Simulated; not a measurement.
# Rb3Cl6Sc, r2SCAN: a self-consistent calculation at fixed positions

Program: an electronic-structure code (development build), plane waves with its own PAW datasets. The cell is strained, with displaced atoms. It was generated, and needn't be a real material.

## Input

Lengths are in Å, energies in eV and positions fractional. Keys for the starting density, mixing and convergence are left out.

```yaml
crystal:
  lattice:
    - [-0.095985, 5.065675, 5.245559]
    - [5.086428, -0.032462, 5.182036]
    - [5.174119, 5.089843, -0.120153]
  atoms:
    - { symbol: Rb, position: [0.231401, 0.243044, 0.271193] }
    - { symbol: Rb, position: [0.751165, 0.756824, 0.726174] }
    - { symbol: Rb, position: [0.49373, 0.504997, 0.489119] }
    - { symbol: Cl, position: [0.24356, 0.768568, 0.763553] }
    - { symbol: Cl, position: [0.772433, 0.242781, 0.76762] }
    - { symbol: Cl, position: [0.766938, 0.220767, 0.234642] }
    - { symbol: Cl, position: [0.237344, 0.756614, 0.239933] }
    - { symbol: Cl, position: [0.753841, 0.766643, 0.247205] }
    - { symbol: Cl, position: [0.24076, 0.228474, 0.781932] }
    - { symbol: Sc, position: [0.998641, 0.001831, 0.994969] }
kpoints:
  mp_grid: { grid: [3, 3, 3], shift: [0.5, 0.0, 0.0] }
magnetization:
  spin_polarized: false
scf:
  occupations: { method: gaussian, width: 0.0811 }
  lower_state_search: "off"
hamiltonian:
  pseudopotentials: { kind: paw }
  xc: r2scan
basis:
  ecutwfc: 500
```

## Result

- Free energy: -18497.6706 eV per cell, -1849.7671 eV per atom (its zero depends on the PAW datasets)
- Energy extrapolated to zero smearing: -18497.6706 eV per cell
- Valence electrons: 80
- k-points at the start of the run: 14
- Spin: not polarised

Electrons near each atom are the smooth valence density's integral over a sphere (radii in Å: Rb 1.40, Cl 1.28, Sc 1.40). The spheres may overlap, only waves up to 11 Å⁻¹ are summed, and the values aren't ionic charges.

| Atom | Electrons |
|---|---|
| Rb 1 | 7.43 |
| Rb 2 | 7.44 |
| Rb 3 | 7.69 |
| Cl 4 | 6.31 |
| Cl 5 | 6.33 |
| Cl 6 | 6.32 |
| Cl 7 | 6.33 |
| Cl 8 | 6.29 |
| Cl 9 | 6.29 |
| Sc 10 | 9.75 |

Long-wave Fourier components of the smooth valence density, as its integral over the cell times exp(-iG·r), in electrons:

| h k l | d, Å | Re | Im |
|---|---|---|---|
| 0 0 1 | 6.069 | 3.41 | -0.39 |
| 1 0 0 | 6.032 | 5.53 | -0.23 |
| 0 1 0 | 5.937 | 6.30 | 0.23 |
| 1 1 1 | 5.888 | 6.90 | -0.40 |
| 1 1 0 | 5.271 | 13.7 | -1.40 |
| 0 1 1 | 5.176 | 13.8 | -1.25 |
| 1 0 1 | 5.094 | 13.6 | -0.32 |
| 1 0 -1 | 3.760 | 14.0 | -0.55 |
| 0 1 -1 | 3.683 | 13.9 | -1.85 |
| 2 1 1 | 3.643 | 13.9 | 2.94 |
| 1 -1 0 | 3.634 | 14.0 | 1.96 |
| 1 2 1 | 3.630 | 14.2 | 0.62 |
| 1 1 2 | 3.627 | 13.9 | 1.13 |
| 1 1 -1 | 3.204 | 2.41 | -0.12 |

This state isn't known to be the ground state.
